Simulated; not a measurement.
# CaSn3, r2SCAN: a self-consistent calculation at fixed positions

Program: an electronic-structure code (development build), plane waves with its own PAW datasets. The cell is strained, with displaced atoms. It was generated, and needn't be a real material.

## Input

Lengths are in Å, energies in eV and positions fractional. Keys for the starting density, mixing and convergence are left out.

```yaml
crystal:
  lattice:
    - [4.681312, 0.00551, -0.016435]
    - [0.00551, 4.692645, 0.015484]
    - [-0.016435, 0.015484, 4.717645]
  atoms:
    - { symbol: Ca, position: [0.98457, 0.015955, 0.015809] }
    - { symbol: Sn, position: [0.012914, 0.500594, 0.519636] }
    - { symbol: Sn, position: [0.493842, 0.998383, 0.507809] }
    - { symbol: Sn, position: [0.495485, 0.502361, 0.000496] }
kpoints:
  mp_grid: { grid: [4, 4, 4], shift: [0.0, 0.5, 0.5] }
magnetization:
  spin_polarized: false
scf:
  occupations: { method: fermi_dirac }
  lower_state_search: "off"
hamiltonian:
  pseudopotentials: { kind: paw }
  xc: r2scan
basis:
  ecutwfc: 500
```

## Result

- Free energy: -19939.0048 eV per cell, -4984.7512 eV per atom (its zero depends on the PAW datasets)
- Energy extrapolated to zero smearing: -19938.9757 eV per cell
- Valence electrons: 52
- k-points at the start of the run: 32
- Spin: not polarised

Electrons near each atom are the smooth valence density's integral over a sphere (radii in Å: Ca 1.40, Sn 1.40). The spheres may overlap, only waves up to 11 Å⁻¹ are summed, and the values aren't ionic charges.

| Atom | Electrons |
|---|---|
| Ca 1 | 8.47 |
| Sn 2 | 12.22 |
| Sn 3 | 12.21 |
| Sn 4 | 12.21 |

Long-wave Fourier components of the smooth valence density, as the integral over the cell of the density times exp(-iG·r), in electrons:

| h k l | d, Å | Re | Im |
|---|---|---|---|
| 0 0 1 | 4.718 | -3.34 | 1.09 |
| 0 1 0 | 4.693 | -3.43 | -0.45 |
| 1 0 0 | 4.681 | -3.46 | -0.87 |
| 0 1 1 | 3.338 | -3.05 | -1.83 |
| 1 0 -1 | 3.335 | -3.02 | 1.31 |
| 1 1 0 | 3.318 | -2.84 | 0.42 |
| 0 1 -1 | 3.316 | -2.91 | 0.62 |
| 1 0 1 | 3.311 | -2.69 | 1.47 |
| 1 -1 0 | 3.310 | -2.97 | 2.00 |
| 1 -1 -1 | 2.722 | 27.2 | 2.76 |
| 1 1 -1 | 2.714 | 27.3 | 1.62 |
| 1 1 1 | 2.714 | 27.1 | -1.98 |
| 1 -1 1 | 2.697 | 27.0 | -0.83 |
| 0 0 2 | 2.359 | 23.2 | -3.08 |

This state isn't known to be the ground state.
